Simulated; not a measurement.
# Na4HgP2, PBE: a self-consistent calculation at fixed positions

Program: an electronic-structure code (development build), plane waves with its own PAW datasets. The cell matches entry 7222946 of the Crystallography Open Database, at 1.010 times its volume per atom.

## Input

Lengths are in Å, energies in eV and positions fractional. Keys for the starting density, mixing and convergence are left out.

```yaml
crystal:
  lattice:
    - [5.024698, 0.0, 0.0]
    - [-2.512349, 4.351521, 0.0]
    - [0.0, -2.901011, 8.510612]
  atoms:
    - { symbol: Na, position: [0.2075, 0.415, 0.6225] }
    - { symbol: Na, position: [0.7925, 0.585, 0.3775] }
    - { symbol: Hg, position: [0.0, 0.0, 0.0] }
    - { symbol: P, position: [0.0933, 0.1866, 0.2799] }
    - { symbol: P, position: [0.9067, 0.8134, 0.7201] }
    - { symbol: Na, position: [0.4019, 0.8038, 0.2057] }
    - { symbol: Na, position: [0.5981, 0.1962, 0.7943] }
kpoints:
  mp_grid: { grid: [4, 5, 2], shift: [0.5, 0.0, 0.0] }
magnetization:
  spin_polarized: false
scf:
  occupations: { method: fermi_dirac }
  lower_state_search: "off"
hamiltonian:
  pseudopotentials: { kind: paw }
  xc: pbe
basis:
  ecutwfc: 420
```

## Result

- Free energy: -21273.1083 eV per cell, -3039.0155 eV per atom (its zero depends on the PAW datasets)
- Energy extrapolated to zero smearing: -21273.1079 eV per cell
- Valence electrons: 66
- k-points at the start of the run: 20
- Spin: not polarised

Electrons near each atom are the smooth valence density's integral over a sphere (radii in Å: Na 1.40, Hg 1.40, P 1.39). The spheres may overlap, only waves up to 11 Å⁻¹ are summed, and the values aren't ionic charges.

| Atom | Electrons |
|---|---|
| Na 1 | 8.27 |
| Na 2 | 8.27 |
| Hg 3 | 18.74 |
| P 4 | 4.46 |
| P 5 | 4.46 |
| Na 6 | 8.27 |
| Na 7 | 8.27 |

Long-wave Fourier components of the smooth valence density, as its integral over the cell times exp(-iG·r), in electrons:

| h k l | d, Å | Re | Im |
|---|---|---|---|
| 0 0 1 | 8.511 | 9.44 | 0.00 |
| 0 1 -1 | 4.290 | 12.7 | 0.00 |
| 1 0 0 | 4.290 | 12.7 | 0.00 |
| 1 -1 0 | 4.290 | 12.7 | 0.00 |
| 0 0 2 | 4.255 | -2.89 | 0.00 |
| 0 1 0 | 4.119 | 9.87 | 0.00 |
| 1 0 -1 | 4.119 | 9.87 | 0.00 |
| 1 -1 1 | 4.119 | 9.87 | 0.00 |
| 0 1 -2 | 3.595 | 6.41 | 0.00 |
| 1 0 1 | 3.595 | 6.41 | 0.00 |
| 1 -1 -1 | 3.595 | 6.41 | 0.00 |
| 0 1 1 | 3.312 | 36.3 | 0.00 |
| 1 0 -2 | 3.312 | 36.3 | 0.00 |
| 1 -1 2 | 3.312 | 36.3 | 0.00 |

This state isn't known to be the ground state.
